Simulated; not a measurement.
# Cs2SnAgCl6, r2SCAN: a self-consistent calculation at fixed positions

Program: an electronic-structure code (development build), plane waves with its own PAW datasets. The cell is a known structure type with other elements put in, then strained and with its atoms displaced. It was generated, and needn't be a real material.

## Input

Lengths are in Å, energies in eV and positions fractional. Keys for the starting density, mixing and convergence are left out.

```yaml
crystal:
  lattice:
    - [-0.087988, 5.308515, 5.086378]
    - [5.185733, -0.080244, 5.078633]
    - [5.251386, 5.366422, -0.145896]
  atoms:
    - { symbol: Cs, position: [0.261785, 0.255634, 0.239] }
    - { symbol: Cs, position: [0.76088, 0.745412, 0.748011] }
    - { symbol: Sn, position: [0.003662, 0.00774, 0.996769] }
    - { symbol: Ag, position: [0.513127, 0.501451, 0.484644] }
    - { symbol: Cl, position: [0.747629, 0.241853, 0.248377] }
    - { symbol: Cl, position: [0.253936, 0.764618, 0.24123] }
    - { symbol: Cl, position: [0.237963, 0.746077, 0.763485] }
    - { symbol: Cl, position: [0.747665, 0.238282, 0.753248] }
    - { symbol: Cl, position: [0.271481, 0.249452, 0.73629] }
    - { symbol: Cl, position: [0.754279, 0.743949, 0.254816] }
kpoints:
  mp_grid: { grid: [3, 3, 3], shift: [0.5, 0.0, 0.0] }
magnetization:
  spin_polarized: false
scf:
  occupations: { method: fermi_dirac }
  lower_state_search: "off"
hamiltonian:
  pseudopotentials: { kind: paw }
  xc: r2scan
basis:
  ecutwfc: 500
```

## Result

- Free energy: -31531.1308 eV per cell, -3153.1131 eV per atom (its zero depends on the PAW datasets)
- Energy extrapolated to zero smearing: -31531.1134 eV per cell
- Valence electrons: 93
- k-points at the start of the run: 14
- Spin: not polarised

Electrons near each atom are the smooth valence density's integral over a sphere (radii in Å: Cs 1.40, Sn 1.40, Ag 1.40, Cl 1.28). The spheres may overlap, only waves up to 11 Å⁻¹ are summed, and the values aren't ionic charges.

| Atom | Electrons |
|---|---|
| Cs 1 | 6.68 |
| Cs 2 | 6.67 |
| Sn 3 | 12.03 |
| Ag 4 | 17.96 |
| Cl 5 | 6.25 |
| Cl 6 | 6.22 |
| Cl 7 | 6.22 |
| Cl 8 | 6.21 |
| Cl 9 | 6.24 |
| Cl 10 | 6.25 |

Long-wave Fourier components of the smooth valence density, as its integral over the cell times exp(-iG·r), in electrons:

| h k l | d, Å | Re | Im |
|---|---|---|---|
| 0 0 1 | 6.182 | -4.40 | -1.40 |
| 1 0 0 | 6.092 | -5.69 | 1.19 |
| 0 1 0 | 6.076 | -4.67 | -0.40 |
| 1 1 1 | 5.954 | -5.68 | -0.63 |
| 1 0 1 | 5.376 | 26.9 | -0.09 |
| 0 1 1 | 5.261 | 26.8 | 1.30 |
| 1 1 0 | 5.152 | 26.6 | 0.05 |
| 0 1 -1 | 3.770 | 23.3 | -1.57 |
| 1 -1 0 | 3.769 | 23.2 | -2.43 |
| 1 1 2 | 3.751 | 23.2 | 0.93 |
| 1 0 -1 | 3.737 | 23.1 | -3.90 |
| 2 1 1 | 3.672 | 22.9 | -0.84 |
| 1 2 1 | 3.628 | 22.7 | -1.98 |
| 1 0 2 | 3.252 | -5.47 | -1.34 |

This state isn't known to be the ground state.
